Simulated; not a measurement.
# Ba2F2Zn2Sb2As, a composed functional: a self-consistent calculation at fixed positions

Program: an electronic-structure code (development build), plane waves with its own PAW datasets. The cell is a crystal's, with a point defect. It was generated, and needn't be a real material.

## Input

Lengths are in Å, energies in eV and positions fractional. Keys for the starting density, mixing and convergence are left out.

```yaml
crystal:
  lattice:
    - [4.765029, -0.031681, -0.007473]
    - [-0.031681, 4.672269, -0.078215]
    - [-0.016466, -0.172329, 10.246599]
  atoms:
    - { symbol: Ba, position: [0.706271, 0.776779, 0.349981] }
    - { symbol: Ba, position: [0.259147, 0.23378, 0.651714] }
    - { symbol: F, position: [0.270625, 0.772288, 0.505423] }
    - { symbol: F, position: [0.802461, 0.305156, 0.495037] }
    - { symbol: Zn, position: [0.296757, 0.781412, 0.997561] }
    - { symbol: Zn, position: [0.772984, 0.294109, 0.00117] }
    - { symbol: Sb, position: [0.18795, 0.243343, 0.148083] }
    - { symbol: Sb, position: [0.671702, 0.711545, 0.818354] }
    - { symbol: As, position: [0.171623, 0.33703, 0.960554] }
kpoints:
  mp_grid: { grid: [4, 4, 2], shift: [0.5, 0.0, 0.5] }
magnetization:
  spin_polarized: false
scf:
  occupations: { method: cold, width: 0.2422 }
  lower_state_search: "off"
hamiltonian:
  pseudopotentials: { kind: paw }
  xc: { exchange: pbe, correlation: lyp }
total_charge: -1
basis:
  ecutwfc: 420
```

## Result

- Free energy: -37953.5957 eV per cell, -4217.0662 eV per atom (its zero depends on the PAW datasets)
- Energy extrapolated to zero smearing: -37953.6003 eV per cell
- Valence electrons: 104
- k-points at the start of the run: 16
- Spin: not polarised

Electrons near each atom are the smooth valence density's integral over a sphere (radii in Å: Ba 1.40, F 0.96, Zn 1.40, Sb 1.40, As 1.40). The spheres may overlap, only waves up to 11 Å⁻¹ are summed, and the values aren't ionic charges.

| Atom | Electrons |
|---|---|
| Ba 1 | 7.34 |
| Ba 2 | 7.40 |
| F 3 | 6.69 |
| F 4 | 6.67 |
| Zn 5 | 11.62 |
| Zn 6 | 11.94 |
| Sb 7 | 13.90 |
| Sb 8 | 13.28 |
| As 9 | 15.60 |

Long-wave Fourier components of the smooth valence density, as its integral over the cell times exp(-iG·r), in electrons:

| h k l | d, Å | Re | Im |
|---|---|---|---|
| 0 0 1 | 10.242 | 27.4 | 5.34 |
| 0 0 2 | 5.121 | 29.2 | 3.84 |
| 1 0 0 | 4.765 | 2.58 | -11.8 |
| 0 1 0 | 4.670 | -9.32 | -10.6 |
| 1 0 -1 | 4.326 | 9.69 | -5.66 |
| 1 0 1 | 4.314 | -1.08 | -18.0 |
| 0 1 -1 | 4.304 | 0.98 | -7.82 |
| 0 1 1 | 4.196 | -15.5 | -16.7 |
| 0 1 -2 | 3.510 | 14.4 | -6.40 |
| 1 0 -2 | 3.494 | 26.4 | -6.04 |
| 1 0 2 | 3.482 | -12.3 | -17.0 |
| 0 0 3 | 3.414 | 3.52 | 1.55 |
| 0 1 2 | 3.394 | -25.5 | -15.7 |
| 1 -1 0 | 3.358 | 2.40 | 15.8 |

This state isn't known to be the ground state.
